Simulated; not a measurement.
# ZrGaNi2, a composed functional: a self-consistent calculation at fixed positions

Program: an electronic-structure code (development build), plane waves with its own PAW datasets. The cell is strained, with displaced atoms. It was generated, and needn't be a real material.

## Input

Lengths are in Å, energies in eV and positions fractional. Keys for the starting density, mixing and convergence are left out.

```yaml
crystal:
  lattice:
    - [0.015023, 3.037182, 2.942917]
    - [3.004227, 0.007906, 2.950034]
    - [2.965751, 3.005823, 0.046382]
  atoms:
    - { symbol: Zr, position: [0.493375, 0.467587, 0.506149] }
    - { symbol: Ga, position: [0.995616, 0.028332, 0.968252] }
    - { symbol: Ni, position: [0.273729, 0.26097, 0.191457] }
    - { symbol: Ni, position: [0.712685, 0.763311, 0.767442] }
kpoints:
  mp_grid: { grid: [3, 3, 3], shift: [0, 0, 0] }
magnetization:
  spin_polarized: false
scf:
  occupations: { method: fermi_dirac }
hamiltonian:
  pseudopotentials: { kind: paw }
  xc: { preset: r2scan0, exx: 0.114 }
basis:
  ecutwfc: 500
```

## Result

The hybrid ran on the mesh above. Its free energy and density were then corrected to a 5×5×5 mesh, by adding the change that an r2SCAN run showed between the two meshes.

- Free energy: -19673.8558 eV per cell, -4918.4640 eV per atom (its zero depends on the PAW datasets)
- Valence electrons: 61
- k-points at the start of the run: 14
- Spin: not polarised

Electrons near each atom are the smooth valence density's integral over a sphere (radii in Å: Zr 1.40, Ga 1.40, Ni 1.38). The spheres may overlap, only waves up to 11 Å⁻¹ are summed, and the values aren't ionic charges.

| Atom | Electrons |
|---|---|
| Zr 1 | 10.40 |
| Ga 2 | 12.56 |
| Ni 3 | 18.18 |
| Ni 4 | 18.14 |

Long-wave Fourier components of the smooth valence density, as the integral over the cell of the density times exp(-iG·r), in electrons:

| h k l | d, Å | Re | Im |
|---|---|---|---|
| 1 1 1 | 3.459 | 1.47 | -1.10 |
| 0 1 0 | 3.446 | 3.13 | -3.16 |
| 1 0 0 | 3.434 | -2.63 | -0.26 |
| 0 0 1 | 3.387 | 9.60 | 3.08 |
| 1 0 1 | 3.017 | -12.2 | -2.63 |
| 0 1 1 | 2.977 | -11.6 | -0.23 |
| 1 1 0 | 2.923 | -12.2 | 0.95 |
| 1 -1 0 | 2.128 | 32.1 | 3.49 |
| 2 1 1 | 2.113 | 32.2 | 4.40 |
| 1 1 2 | 2.111 | 30.8 | 7.03 |
| 1 2 1 | 2.105 | 32.2 | 0.86 |
| 0 1 -1 | 2.086 | 30.6 | -6.17 |
| 1 0 -1 | 2.067 | 29.8 | -2.65 |
| 2 0 1 | 1.819 | 6.31 | 2.09 |

This state isn't known to be the ground state. Spin polarisation was switched off, and a magnetic state may lie much lower.
